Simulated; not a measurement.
# Se4Yb2, a composed functional: a self-consistent calculation at fixed positions

Program: an electronic-structure code (development build), plane waves with its own PAW datasets. The cell is a known structure type with other elements put in, then strained and with its atoms displaced. It was generated, and needn't be a real material.

## Input

Lengths are in Å, energies in eV and positions fractional. Keys for the starting density, mixing and convergence are left out.

```yaml
crystal:
  lattice:
    - [4.142687, 0.000896, -0.051257]
    - [0.000896, 4.064989, -0.016057]
    - [-0.103354, -0.032377, 8.322536]
  atoms:
    - { symbol: Se, position: [0.093298, 0.952901, 0.958396] }
    - { symbol: Se, position: [0.422773, 0.400814, 0.029168] }
    - { symbol: Se, position: [0.519953, 0.988773, 0.669422] }
    - { symbol: Se, position: [0.985009, 0.50628, 0.372822] }
    - { symbol: Yb, position: [0.550762, 0.082433, 0.253886] }
    - { symbol: Yb, position: [0.934632, 0.427684, 0.764509] }
kpoints:
  mp_grid: { grid: [4, 5, 2], shift: [0.5, 0.0, 0.0] }
magnetization:
  spin_polarized: false
scf:
  occupations: { method: fermi_dirac }
  lower_state_search: standard
hamiltonian:
  pseudopotentials: { kind: paw }
  xc: { exchange: r2scan, correlation: pbe }
basis:
  ecutwfc: 500
```

## Result

- Free energy: -49523.5003 eV per cell, -8253.9167 eV per atom (its zero depends on the PAW datasets)
- Energy extrapolated to zero smearing: -49523.3706 eV per cell
- Valence electrons: 112
- k-points at the start of the run: 20
- Spin: not polarised

Electrons near each atom are the smooth valence density's integral over a sphere (radii in Å: Se 1.40, Yb 1.40). The spheres may overlap, only waves up to 11 Å⁻¹ are summed, and the values aren't ionic charges.

| Atom | Electrons |
|---|---|
| Se 1 | 15.25 |
| Se 2 | 15.35 |
| Se 3 | 15.10 |
| Se 4 | 15.05 |
| Yb 5 | 22.15 |
| Yb 6 | 22.12 |

Long-wave Fourier components of the smooth valence density, as its integral over the cell times exp(-iG·r), in electrons:

| h k l | d, Å | Re | Im |
|---|---|---|---|
| 0 0 1 | 8.320 | 12.9 | 3.45 |
| 0 0 2 | 4.160 | -22.1 | 8.19 |
| 1 0 0 | 4.142 | -1.20 | 3.46 |
| 0 1 0 | 4.065 | 1.21 | -20.2 |
| 1 0 -1 | 3.745 | -0.10 | -32.3 |
| 1 0 1 | 3.672 | -2.84 | 5.86 |
| 0 1 -1 | 3.664 | 5.98 | 2.75 |
| 0 1 1 | 3.641 | -1.42 | -12.5 |
| 1 0 -2 | 2.972 | 5.24 | -52.2 |
| 0 1 -2 | 2.919 | -2.42 | 25.0 |
| 1 1 0 | 2.901 | -27.3 | 6.32 |
| 1 -1 0 | 2.901 | -35.5 | -11.5 |
| 1 0 2 | 2.899 | 4.83 | 7.61 |
| 0 1 2 | 2.896 | -6.25 | -2.13 |

This state isn't known to be the ground state.
